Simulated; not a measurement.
# Mg2Ag2Fe3Pt, r2SCAN: a self-consistent calculation at fixed positions

Program: an electronic-structure code (development build), plane waves with its own PAW datasets. The cell is a stack of two films. It was generated, and needn't be a real material.

## Input

Lengths are in Å, energies in eV and positions fractional. Keys for the starting density, mixing and convergence are left out.

```yaml
crystal:
  lattice:
    - [3.47426, 0.043255, 0.017786]
    - [-0.043255, -3.495236, 0.038703]
    - [0.053294, -0.115966, 10.411845]
  atoms:
    - { symbol: Mg, position: [0.298442, 0.85902, 0.080891], spin: 0.0 }
    - { symbol: Mg, position: [0.321362, 0.978061, 0.324912], spin: 0.0 }
    - { symbol: Ag, position: [0.708244, 0.51116, 0.22247], spin: 0.0 }
    - { symbol: Ag, position: [0.737131, 0.445295, 0.478789], spin: 0.0 }
    - { symbol: Fe, position: [0.955706, 0.271739, 0.660905], spin: 4.0 }
    - { symbol: Fe, position: [0.991932, 0.805619, 0.850185], spin: 4.0 }
    - { symbol: Fe, position: [0.451132, 0.277028, 0.855697], spin: 4.0 }
    - { symbol: Pt, position: [0.419869, 0.67234, 0.65563], spin: 0.0 }
kpoints:
  mp_grid: { grid: [5, 5, 2], shift: [0.0, 0.0, 0.5] }
magnetization:
  spin_polarized: true
scf:
  occupations: { method: fermi_dirac, width: 0.0154 }
hamiltonian:
  pseudopotentials: { kind: paw }
  xc: r2scan
basis:
  ecutwfc: 500
```

## Result

- Free energy: -45049.8306 eV per cell, -5631.2288 eV per atom (its zero depends on the PAW datasets)
- Energy extrapolated to zero smearing: -45049.8290 eV per cell
- Valence electrons: 124
- k-points at the start of the run: 25
- Spin: collinear
- Total spin moment of the cell: about 9.4 μB

Electrons near each atom are the smooth valence density's integral over a sphere (radii in Å: Mg 1.40, Ag 1.40, Fe 1.40, Pt 1.40). The spheres may overlap, only waves up to 11 Å⁻¹ are summed, and the values aren't ionic charges. The spin moments are the program's own, from other spheres that don't overlap.

| Atom | Electrons | Spin moment, μB |
|---|---|---|
| Mg 1 | 9.15 | -0.02 |
| Mg 2 | 9.24 | 0.00 |
| Ag 3 | 18.34 | 0.00 |
| Ag 4 | 18.65 | 0.07 |
| Fe 5 | 16.65 | 2.91 |
| Fe 6 | 15.73 | 2.88 |
| Fe 7 | 15.71 | 2.93 |
| Pt 8 | 17.65 | 0.43 |

Long-wave Fourier components of the smooth valence density, as its integral over the cell times exp(-iG·r), in electrons:

| h k l | d, Å | Re | Im |
|---|---|---|---|
| 0 0 1 | 10.409 | -10.1 | 18.4 |
| 0 0 2 | 5.205 | -19.7 | -1.11 |
| 0 1 0 | 3.494 | -20.1 | 1.30 |
| 1 0 0 | 3.473 | -8.65 | 7.55 |
| 0 0 3 | 3.470 | -10.6 | 13.1 |
| 0 1 1 | 3.335 | 22.0 | 11.0 |
| 1 0 1 | 3.305 | 9.30 | -5.19 |
| 0 1 -1 | 3.290 | 10.5 | 7.15 |
| 1 0 -1 | 3.284 | -9.86 | -24.1 |
| 0 1 2 | 2.931 | 5.08 | 9.04 |
| 1 0 2 | 2.903 | 1.72 | 1.42 |
| 1 0 -2 | 2.875 | -0.37 | 2.73 |
| 0 1 -2 | 2.871 | -4.15 | -12.5 |
| 0 0 4 | 2.602 | -17.4 | 4.35 |

This state isn't known to be the ground state.
